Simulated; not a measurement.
# CrAsO4, PBE +U: a self-consistent calculation at fixed positions

Program: an electronic-structure code (development build), plane waves with its own PAW datasets. The cell is a known structure type with other elements put in, then strained and with its atoms displaced. It was generated, and needn't be a real material.

## Input

Lengths are in Å, energies in eV and positions fractional. Keys for the starting density, mixing and convergence are left out.

```yaml
crystal:
  lattice:
    - [-2.4121, 2.393431, 3.239726]
    - [2.390171, -2.399748, 3.228205]
    - [2.401949, 2.389597, -3.244387]
  atoms:
    - { symbol: Cr, position: [0.997724, 0.02245, 0.02698] }
    - { symbol: As, position: [0.251971, 0.747072, 0.502592] }
    - { symbol: O, position: [0.388569, 0.358737, 0.51397] }
    - { symbol: O, position: [0.623653, 0.148061, 0.013596] }
    - { symbol: O, position: [0.852298, 0.906063, 0.507215] }
    - { symbol: O, position: [0.091664, 0.576573, 0.918848] }
kpoints:
  mp_grid: { grid: [5, 5, 5], shift: [0.5, 0.5, 0.5] }
magnetization:
  spin_polarized: true
scf:
  occupations: { method: fermi_dirac }
hamiltonian:
  pseudopotentials: { kind: paw }
  xc: pbe
  hubbard:
    projectors: all-electron-ortho-atomic
    sites: [{ species: Cr, l: d, u_eff: 5.57 }]
basis:
  ecutwfc: 420
```

## Result

- Free energy: -10493.7324 eV per cell, -1748.9554 eV per atom (its zero depends on the PAW datasets)
- Energy extrapolated to zero smearing: -10493.6869 eV per cell
- Valence electrons: 53
- k-points at the start of the run: 63
- Spin: collinear
- Total spin moment of the cell: about 2.6 μB

Electrons near each atom are the smooth valence density's integral over a sphere (radii in Å: Cr 1.40, As 1.40, O 0.95). The spheres may overlap, only waves up to 11 Å⁻¹ are summed, and the values aren't ionic charges. The spin moments are the program's own, from other spheres that don't overlap.

| Atom | Electrons | Spin moment, μB |
|---|---|---|
| Cr 1 | 14.05 | 2.30 |
| As 2 | 14.18 | 0.02 |
| O 3 | 5.59 | -0.12 |
| O 4 | 5.61 | -0.06 |
| O 5 | 5.50 | -0.14 |
| O 6 | 5.44 | -0.13 |

Eigenvalues of the Hubbard occupation matrices (spin up; spin down):

- Cr 1 3d: 0.35 0.39 0.90 0.97 0.98; 0.07 0.08 0.13 0.16 0.23

Long-wave Fourier components of the smooth valence density, as its integral over the cell times exp(-iG·r), in electrons:

| h k l | d, Å | Re | Im |
|---|---|---|---|
| 1 0 -1 | 3.863 | 9.46 | 11.2 |
| 0 1 -1 | 3.849 | 10.2 | -9.27 |
| 1 0 0 | 3.842 | 10.1 | -9.45 |
| 0 1 0 | 3.838 | 9.68 | 6.85 |
| 1 -1 0 | 3.393 | -0.98 | 2.26 |
| 0 0 1 | 3.378 | -1.23 | 1.01 |
| 1 1 -1 | 3.234 | 0.03 | 0.17 |
| 1 -1 -1 | 2.396 | 2.08 | 2.61 |
| 1 -1 1 | 2.392 | 2.13 | -2.26 |
| 2 0 -1 | 2.345 | 16.9 | -12.7 |
| 1 1 -2 | 2.343 | 16.7 | 15.8 |
| 0 2 -1 | 2.337 | 15.4 | -14.4 |
| 1 1 0 | 2.329 | 14.8 | 12.9 |
| 2 -1 -1 | 2.040 | 9.24 | -5.19 |

This state isn't known to be the ground state.
